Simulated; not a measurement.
# Ba2H, r2SCANh: a self-consistent calculation at fixed positions

Program: an electronic-structure code (development build), plane waves with its own PAW datasets. The cell is a known structure type with other elements put in, at an estimated volume. It was generated, and needn't be a real material.

## Input

Lengths are in Å, energies in eV and positions fractional. Keys for the starting density, mixing and convergence are left out.

```yaml
crystal:
  lattice:
    - [0.0, 3.929685, 0.0]
    - [3.929685, 0.0, 0.0]
    - [1.964843, 1.964843, -7.106181]
  atoms:
    - { symbol: Ba, position: [0.37, 0.37, 0.26] }
    - { symbol: Ba, position: [0.63, 0.63, 0.74] }
    - { symbol: H, position: [0.0, 0.0, 0.0] }
kpoints:
  mp_grid: { grid: [3, 3, 2], shift: [0, 0, 0] }
magnetization:
  spin_polarized: false
scf:
  occupations: { method: methfessel_paxton, width: 0.0911 }
hamiltonian:
  pseudopotentials: { kind: paw }
  xc: r2scanh
basis:
  ecutwfc: 500
```

## Result

The hybrid ran on the mesh above. Its free energy and density were then corrected to a 5×5×3 mesh, by adding the change that an r2SCAN run showed between the two meshes.

- Free energy: -11944.8136 eV per cell, -3981.6045 eV per atom (its zero depends on the PAW datasets)
- Valence electrons: 21
- k-points at the start of the run: 8
- Spin: not polarised

Electrons near each atom are the smooth valence density's integral over a sphere (radii in Å: Ba 1.40, H 0.66). The spheres may overlap, only waves up to 11 Å⁻¹ are summed, and the values aren't ionic charges.

| Atom | Electrons |
|---|---|
| Ba 1 | 7.35 |
| Ba 2 | 7.35 |
| H 3 | 0.55 |

Long-wave Fourier components of the smooth valence density, as its integral over the cell times exp(-iG·r), in electrons:

| h k l | d, Å | Re | Im |
|---|---|---|---|
| 0 0 1 | 7.106 | -0.14 | 0.00 |
| 0 1 0 | 3.788 | -5.64 | 0.00 |
| 0 1 1 | 3.788 | -5.63 | 0.00 |
| 1 0 0 | 3.788 | -5.64 | 0.00 |
| 1 0 1 | 3.788 | -5.63 | 0.00 |
| 0 0 2 | 3.553 | -7.63 | 0.00 |
| 0 1 2 | 3.025 | 5.94 | 0.00 |
| 0 1 -1 | 3.025 | 5.94 | 0.00 |
| 1 0 2 | 3.025 | 5.94 | 0.00 |
| 1 0 -1 | 3.025 | 5.94 | 0.00 |
| 1 1 1 | 2.779 | 6.64 | 0.00 |
| 1 -1 0 | 2.779 | 6.73 | 0.00 |
| 1 1 0 | 2.588 | 0.36 | 0.00 |
| 1 -1 1 | 2.588 | 0.36 | 0.00 |

This state isn't known to be the ground state.
